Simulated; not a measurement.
# Nb2S4, PBE: a self-consistent calculation at fixed positions

Program: an electronic-structure code (development build), plane waves with its own PAW datasets. The cell is strained, with displaced atoms. It was generated, and needn't be a real material.

## Input

Lengths are in Å, energies in eV and positions fractional. Keys for the starting density, mixing and convergence are left out.

```yaml
crystal:
  lattice:
    - [5.171908, 3.00167, -0.150608]
    - [-1.714097, 2.98457, 0.017627]
    - [3.296953, -0.040432, 5.89535]
  atoms:
    - { symbol: Nb, position: [0.029471, 0.013064, 0.990616] }
    - { symbol: Nb, position: [0.510934, 0.50311, 0.982594] }
    - { symbol: S, position: [0.019207, 0.596075, 0.245104] }
    - { symbol: S, position: [0.529504, 0.084452, 0.240635] }
    - { symbol: S, position: [0.453497, 0.88895, 0.731237] }
    - { symbol: S, position: [0.920993, 0.394629, 0.71114] }
kpoints:
  mp_grid: { grid: [4, 5, 3], shift: [0.5, 0.5, 0.5] }
magnetization:
  spin_polarized: false
scf:
  occupations: { method: fermi_dirac }
  lower_state_search: "off"
hamiltonian:
  pseudopotentials: { kind: paw }
  xc: pbe
basis:
  ecutwfc: 420
```

## Result

- Free energy: -12718.1459 eV per cell, -2119.6910 eV per atom (its zero depends on the PAW datasets)
- Energy extrapolated to zero smearing: -12718.0741 eV per cell
- Valence electrons: 50
- k-points at the start of the run: 30
- Spin: not polarised

Electrons near each atom are the smooth valence density's integral over a sphere (radii in Å: Nb 1.40, S 1.32). The spheres may overlap, only waves up to 11 Å⁻¹ are summed, and the values aren't ionic charges.

| Atom | Electrons |
|---|---|
| Nb 1 | 11.35 |
| Nb 2 | 11.44 |
| S 3 | 5.44 |
| S 4 | 5.38 |
| S 5 | 5.43 |
| S 6 | 5.29 |

Long-wave Fourier components of the smooth valence density, as the integral over the cell of the density times exp(-iG·r), in electrons:

| h k l | d, Å | Re | Im |
|---|---|---|---|
| 0 0 1 | 5.973 | 20.0 | 1.64 |
| 1 0 0 | 5.455 | -0.50 | -0.03 |
| 1 0 1 | 5.239 | -1.18 | -2.50 |
| 1 0 -1 | 3.393 | -0.17 | -0.36 |
| 0 1 0 | 3.316 | 0.06 | -0.21 |
| 0 1 -1 | 3.298 | 0.32 | 0.26 |
| 1 0 2 | 3.239 | 0.95 | -2.68 |
| 1 1 0 | 2.989 | 6.75 | -3.56 |
| 2 0 1 | 2.987 | 7.62 | -4.51 |
| 0 0 2 | 2.987 | 3.14 | -0.08 |
| 1 -1 1 | 2.976 | 10.5 | -0.34 |
| 2 0 0 | 2.727 | 18.6 | -1.36 |
| 1 -1 0 | 2.701 | 3.82 | -1.43 |
| 1 1 -1 | 2.690 | 5.04 | -3.57 |

This state isn't known to be the ground state.
